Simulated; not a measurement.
# Se8Sc4Cu2K2, PBE: a self-consistent calculation at fixed positions

Program: an electronic-structure code (development build), plane waves with its own PAW datasets. The cell is a known structure type with other elements put in, then strained and with its atoms displaced. It was generated, and needn't be a real material.

## Input

Lengths are in Å, energies in eV and positions fractional. Keys for the starting density, mixing and convergence are left out.

```yaml
crystal:
  lattice:
    - [4.224573, 0.093537, 0.072397]
    - [1.95405, -7.004133, 0.036399]
    - [-0.248892, 0.000408, -14.09237]
  atoms:
    - { symbol: Se, position: [0.233405, 0.470669, 0.387078] }
    - { symbol: Se, position: [0.717447, 0.540594, 0.878565] }
    - { symbol: Se, position: [0.726395, 0.548277, 0.592736] }
    - { symbol: Se, position: [0.26568, 0.481952, 0.114063] }
    - { symbol: Sc, position: [0.365249, 0.257444, 0.944598] }
    - { symbol: Sc, position: [0.629078, 0.74698, 0.436665] }
    - { symbol: Sc, position: [0.662158, 0.7134, 0.064522] }
    - { symbol: Sc, position: [0.300506, 0.272286, 0.574468] }
    - { symbol: Se, position: [0.38733, 0.119952, 0.753431] }
    - { symbol: Se, position: [0.567504, 0.850629, 0.252647] }
    - { symbol: Se, position: [0.035819, 0.976093, 0.005074] }
    - { symbol: Se, position: [0.021681, 0.995061, 0.502603] }
    - { symbol: Cu, position: [0.860367, 0.320623, 0.745193] }
    - { symbol: Cu, position: [0.145419, 0.675599, 0.236499] }
    - { symbol: K, position: [0.097117, 0.75056, 0.76456] }
    - { symbol: K, position: [0.895005, 0.227232, 0.232702] }
kpoints:
  mp_grid: { grid: [5, 3, 2], shift: [0.0, 0.0, 0.5] }
magnetization:
  spin_polarized: false
scf:
  occupations: { method: fermi_dirac }
  lower_state_search: "off"
hamiltonian:
  pseudopotentials: { kind: paw }
  xc: pbe
basis:
  ecutwfc: 420
```

## Result

- Free energy: -68641.2622 eV per cell, -4290.0789 eV per atom (its zero depends on the PAW datasets)
- Energy extrapolated to zero smearing: -68641.2448 eV per cell
- Valence electrons: 228
- k-points at the start of the run: 15
- Spin: not polarised

Electrons near each atom are the smooth valence density's integral over a sphere (radii in Å: Se 1.40, Sc 1.40, Cu 1.40, K 1.40). The spheres may overlap, only waves up to 11 Å⁻¹ are summed, and the values aren't ionic charges.

| Atom | Electrons |
|---|---|
| Se 1 | 15.00 |
| Se 2 | 15.03 |
| Se 3 | 15.06 |
| Se 4 | 15.22 |
| Sc 5 | 9.16 |
| Sc 6 | 9.33 |
| Sc 7 | 9.31 |
| Sc 8 | 9.29 |
| Se 9 | 15.07 |
| Se 10 | 15.13 |
| Se 11 | 14.97 |
| Se 12 | 14.98 |
| Cu 13 | 18.45 |
| Cu 14 | 18.72 |
| K 15 | 7.85 |
| K 16 | 7.84 |

Long-wave Fourier components of the smooth valence density, as its integral over the cell times exp(-iG·r), in electrons:

| h k l | d, Å | Re | Im |
|---|---|---|---|
| 0 0 1 | 14.086 | 1.40 | -1.13 |
| 0 1 0 | 7.046 | -27.6 | 8.07 |
| 0 0 2 | 7.043 | -13.9 | -5.11 |
| 0 1 -1 | 6.304 | -45.2 | -0.60 |
| 0 1 1 | 6.298 | 45.1 | 4.82 |
| 0 1 -2 | 4.984 | 11.9 | 0.67 |
| 0 1 2 | 4.978 | 9.80 | 4.15 |
| 0 0 3 | 4.695 | -11.1 | -0.68 |
| 1 0 0 | 4.093 | 13.2 | -9.09 |
| 1 1 0 | 3.994 | -6.05 | -9.81 |
| 1 0 -1 | 3.966 | 24.1 | -2.65 |
| 0 1 -3 | 3.909 | 23.1 | -5.48 |
| 0 1 3 | 3.905 | -10.8 | -7.96 |
| 1 0 1 | 3.895 | -28.8 | -1.80 |

This state isn't known to be the ground state.
